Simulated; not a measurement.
# LaPb2O4Se, HSE06: a self-consistent calculation at fixed positions

Program: an electronic-structure code (development build), plane waves with its own PAW datasets. The cell is a known structure type with other elements put in, at an estimated volume. It was generated, and needn't be a real material.

## Input

Lengths are in Å, energies in eV and positions fractional. Keys for the starting density, mixing and convergence are left out.

```yaml
crystal:
  lattice:
    - [3.89175, 0.0, 0.0]
    - [0.0, 3.89175, 0.0]
    - [0.0, 0.0, 9.392336]
  atoms:
    - { symbol: La, position: [0.0, 0.0, 0.0] }
    - { symbol: Pb, position: [0.5, 0.5, 0.7344] }
    - { symbol: Pb, position: [0.5, 0.5, 0.2656] }
    - { symbol: O, position: [0.5, 0.0, 0.847] }
    - { symbol: O, position: [0.0, 0.5, 0.847] }
    - { symbol: O, position: [0.5, 0.0, 0.153] }
    - { symbol: O, position: [0.0, 0.5, 0.153] }
    - { symbol: Se, position: [0.0, 0.0, 0.5] }
kpoints:
  mp_grid: { grid: [3, 3, 1], shift: [0, 0, 0] }
magnetization:
  spin_polarized: false
scf:
  occupations: { method: gaussian, width: 0.0339 }
hamiltonian:
  pseudopotentials: { kind: paw }
  xc: hse06
basis:
  ecutwfc: 420
```

## Result

The hybrid ran on the mesh above. Its free energy and density were then corrected to a 5×5×2 mesh, by adding the change that a PBE run showed between the two meshes.

- Free energy: -37814.1321 eV per cell, -4726.7665 eV per atom (its zero depends on the PAW datasets)
- Valence electrons: 79
- k-points at the start of the run: 3
- Spin: not polarised

Electrons near each atom are the smooth valence density's integral over a sphere (radii in Å: La 1.40, Pb 1.40, O 0.95, Se 1.40). The spheres may overlap, only waves up to 11 Å⁻¹ are summed, and the values aren't ionic charges.

| Atom | Electrons |
|---|---|
| La 1 | 8.34 |
| Pb 2 | 11.97 |
| Pb 3 | 11.97 |
| O 4 | 5.73 |
| O 5 | 5.73 |
| O 6 | 5.73 |
| O 7 | 5.73 |
| Se 8 | 14.62 |

Long-wave Fourier components of the smooth valence density, as its integral over the cell times exp(-iG·r), in electrons:

| h k l | d, Å | Re | Im |
|---|---|---|---|
| 0 0 1 | 9.392 | 5.36 | 0.00 |
| 0 0 2 | 4.696 | -7.51 | 0.00 |
| 0 1 0 | 3.892 | -0.07 | 0.00 |
| 1 0 0 | 3.892 | -0.07 | 0.00 |
| 0 1 1 | 3.595 | -4.81 | 0.00 |
| 0 1 -1 | 3.595 | -4.81 | 0.00 |
| 1 0 1 | 3.595 | -4.81 | 0.00 |
| 1 0 -1 | 3.595 | -4.81 | 0.00 |
| 0 0 3 | 3.131 | -20.2 | 0.00 |
| 0 1 2 | 2.997 | 29.4 | 0.00 |
| 0 1 -2 | 2.997 | 29.4 | 0.00 |
| 1 0 2 | 2.997 | 29.4 | 0.00 |
| 1 0 -2 | 2.997 | 29.4 | 0.00 |
| 1 1 0 | 2.752 | 10.1 | 0.00 |

This state isn't known to be the ground state.
